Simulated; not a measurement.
# Ca2H2Ga2, revPBE with spin-orbit coupling: a self-consistent calculation at fixed positions

Program: an electronic-structure code (development build), plane waves with its own PAW datasets. The cell is a known structure type with other elements put in, at an estimated volume, with no exact symmetry. It was generated, and needn't be a real material.

## Input

Lengths are in Å, energies in eV and positions fractional. Keys for the starting density, mixing and convergence are left out.

```yaml
crystal:
  lattice:
    - [3.5861538, 0.04107222, -0.03420459]
    - [0.04107222, 3.55714051, 0.0551776]
    - [-0.06093889, 0.09830615, 6.32568841]
  atoms:
    - { symbol: Ca, position: [0.053246, 0.48188, 0.179173] }
    - { symbol: Ca, position: [0.541815, 0.927096, 0.886236] }
    - { symbol: H, position: [0.005898, 0.969643, 0.00301] }
    - { symbol: H, position: [0.507495, 0.501615, 0.958344] }
    - { symbol: Ga, position: [0.962331, 0.461512, 0.693184] }
    - { symbol: Ga, position: [0.470452, 0.98085, 0.291397] }
kpoints:
  mp_grid: { grid: [5, 5, 3], shift: [0.0, 0.5, 0.0] }
magnetization:
  noncollinear: true
  spin_orbit: true
scf:
  occupations: { method: fermi_dirac }
hamiltonian:
  pseudopotentials: { kind: paw_fr }
  xc: revpbe
basis:
  ecutwfc: 420
```

## Result

- Free energy: -11241.5463 eV per cell, -1873.5910 eV per atom (its zero depends on the PAW datasets)
- Energy extrapolated to zero smearing: -11241.5019 eV per cell
- Valence electrons: 48
- k-points at the start of the run: 38
- Spin: spinor wavefunctions, with every site's spin moment under 0.01 μB

Electrons near each atom are the smooth valence density's integral over a sphere (radii in Å: Ca 1.40, H 0.66, Ga 1.40). The spheres may overlap, only waves up to 11 Å⁻¹ are summed, and the values aren't ionic charges.

| Atom | Electrons |
|---|---|
| Ca 1 | 9.03 |
| Ca 2 | 9.31 |
| H 3 | 0.75 |
| H 4 | 0.79 |
| Ga 5 | 11.87 |
| Ga 6 | 12.14 |

Long-wave Fourier components of the smooth valence density, as its integral over the cell times exp(-iG·r), in electrons:

| h k l | d, Å | Re | Im |
|---|---|---|---|
| 0 0 1 | 6.322 | 4.85 | -2.24 |
| 1 0 0 | 3.585 | -0.30 | 0.05 |
| 0 1 0 | 3.555 | -0.36 | 1.12 |
| 0 0 2 | 3.161 | -16.5 | 0.15 |
| 1 0 -1 | 3.145 | 3.79 | -8.32 |
| 0 1 1 | 3.141 | 3.10 | -6.51 |
| 1 0 1 | 3.092 | -9.12 | 8.33 |
| 0 1 -1 | 3.058 | 1.37 | 11.1 |
| 1 1 0 | 2.554 | -23.2 | -6.07 |
| 1 -1 0 | 2.495 | -22.6 | 4.43 |
| 0 1 2 | 2.400 | -1.58 | 17.4 |
| 1 0 -2 | 2.395 | -1.92 | 17.8 |
| 1 1 1 | 2.376 | 2.76 | 3.58 |
| 1 1 -1 | 2.361 | -2.27 | -0.18 |

This state isn't known to be the ground state.
